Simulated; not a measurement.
# CuZn3N, r2SCAN: a self-consistent calculation at fixed positions

Program: an electronic-structure code (development build), plane waves with its own PAW datasets. The cell is a known structure type with other elements put in, then strained and with its atoms displaced. It was generated, and needn't be a real material.

## Input

Lengths are in Å, energies in eV and positions fractional. Keys for the starting density, mixing and convergence are left out.

```yaml
crystal:
  lattice:
    - [4.037891, -0.005703, -0.0194]
    - [-0.005703, 4.058218, 0.00091]
    - [-0.0194, 0.00091, 4.0919]
  atoms:
    - { symbol: Cu, position: [0.015705, 0.006833, 0.005598] }
    - { symbol: Zn, position: [0.010676, 0.512425, 0.491904] }
    - { symbol: Zn, position: [0.505651, 0.016686, 0.499242] }
    - { symbol: Zn, position: [0.498018, 0.505497, 0.005287] }
    - { symbol: "N", position: [0.478164, 0.493402, 0.486468] }
kpoints:
  mp_grid: { grid: [5, 5, 5], shift: [0.0, 0.0, 0.5] }
magnetization:
  spin_polarized: false
scf:
  occupations: { method: fermi_dirac }
  lower_state_search: "off"
hamiltonian:
  pseudopotentials: { kind: paw }
  xc: r2scan
basis:
  ecutwfc: 500
```

## Result

- Free energy: -16990.8889 eV per cell, -3398.1778 eV per atom (its zero depends on the PAW datasets)
- Energy extrapolated to zero smearing: -16990.8595 eV per cell
- Valence electrons: 60
- k-points at the start of the run: 63
- Spin: not polarised

Electrons near each atom are the smooth valence density's integral over a sphere (radii in Å: Cu 1.40, Zn 1.40, N 1.02). The spheres may overlap, only waves up to 11 Å⁻¹ are summed, and the values aren't ionic charges.

| Atom | Electrons |
|---|---|
| Cu 1 | 18.27 |
| Zn 2 | 11.44 |
| Zn 3 | 11.38 |
| Zn 4 | 11.35 |
| N 5 | 5.01 |

Long-wave Fourier components of the smooth valence density, as its integral over the cell times exp(-iG·r), in electrons:

| h k l | d, Å | Re | Im |
|---|---|---|---|
| 0 0 1 | 4.092 | 2.59 | -1.78 |
| 0 1 0 | 4.058 | 2.56 | -0.78 |
| 1 0 0 | 4.038 | 2.53 | -2.58 |
| 1 0 -1 | 2.888 | 9.42 | -0.47 |
| 0 1 1 | 2.882 | 9.37 | 0.47 |
| 0 1 -1 | 2.881 | 9.36 | -0.40 |
| 1 -1 0 | 2.866 | 9.35 | -0.75 |
| 1 0 1 | 2.860 | 9.14 | -1.12 |
| 1 1 0 | 2.858 | 9.32 | 0.75 |
| 1 -1 -1 | 2.356 | 31.7 | 0.47 |
| 1 1 -1 | 2.350 | 31.5 | -4.00 |
| 1 -1 1 | 2.340 | 31.6 | -0.57 |
| 1 1 1 | 2.336 | 31.4 | -5.01 |
| 0 0 2 | 2.046 | 33.3 | -0.17 |

This state isn't known to be the ground state.
